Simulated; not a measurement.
# Si2Pr, a composed functional: a self-consistent calculation at fixed positions

Program: an electronic-structure code (development build), plane waves with its own PAW datasets. The cell is a known structure type with other elements put in, at an estimated volume. It was generated, and needn't be a real material.

## Input

Lengths are in Å, energies in eV and positions fractional. Keys for the starting density, mixing and convergence are left out.

```yaml
crystal:
  lattice:
    - [0.0, 3.53867417, 0.0]
    - [3.53867417, 0.0, 0.0]
    - [1.76933708, 1.76933708, -4.31070199]
  atoms:
    - { symbol: Si, position: [0.3347, 0.3347, 0.3306], spin: 0.0 }
    - { symbol: Si, position: [0.6653, 0.6653, 0.6694], spin: 0.0 }
    - { symbol: Pr, position: [0.0, 0.0, 0.0], spin: 2.0 }
kpoints:
  mp_grid: { grid: [3, 3, 3], shift: [0, 0, 0] }
magnetization:
  spin_polarized: true
scf:
  occupations: { method: fermi_dirac }
hamiltonian:
  pseudopotentials: { kind: paw }
  xc:
    exchange: pbe
    correlation: pbe
    exx: { coeff: 0.348, omega: 0.224 }
basis:
  ecutwfc: 420
```

## Result

The hybrid ran on the mesh above. Its free energy and density were then corrected to a 6×6×4 mesh, by adding the change that a PBE run showed between the two meshes.

- Free energy: -8210.9308 eV per cell, -2736.9769 eV per atom (its zero depends on the PAW datasets)
- Valence electrons: 21
- Spin: collinear
- Total spin moment of the cell: about 3.7 μB

Electrons near each atom are the smooth valence density's integral over a sphere (radii in Å: Si 1.40, Pr 1.40). The spheres may overlap, only waves up to 11 Å⁻¹ are summed, and the values aren't ionic charges. The spin moments are the program's own, from other spheres that don't overlap.

| Atom | Electrons | Spin moment, μB |
|---|---|---|
| Si 1 | 3.32 | 0.25 |
| Si 2 | 3.32 | 0.25 |
| Pr 3 | 10.77 | 2.27 |

Long-wave Fourier components of the smooth valence density, as its integral over the cell times exp(-iG·r), in electrons:

| h k l | d, Å | Re | Im |
|---|---|---|---|
| 0 0 1 | 4.311 | 6.25 | 0.00 |
| 0 1 0 | 3.274 | 4.94 | 0.00 |
| 1 0 0 | 3.274 | 4.94 | 0.00 |
| 0 1 1 | 3.274 | 4.94 | 0.00 |
| 1 0 1 | 3.274 | 4.94 | 0.00 |
| 1 1 1 | 2.502 | 5.06 | 0.00 |
| 1 -1 0 | 2.502 | 5.05 | 0.00 |
| 0 1 2 | 2.231 | 3.54 | 0.00 |
| 0 1 -1 | 2.231 | 3.57 | 0.00 |
| 1 0 2 | 2.231 | 3.54 | 0.00 |
| 1 0 -1 | 2.231 | 3.57 | 0.00 |
| 1 1 0 | 2.164 | 2.90 | 0.00 |
| 1 1 2 | 2.164 | 2.85 | 0.00 |
| 1 -1 1 | 2.164 | 2.86 | 0.00 |

This state isn't known to be the ground state. An open f shell has many self-consistent states, and a run often ends in a higher one.
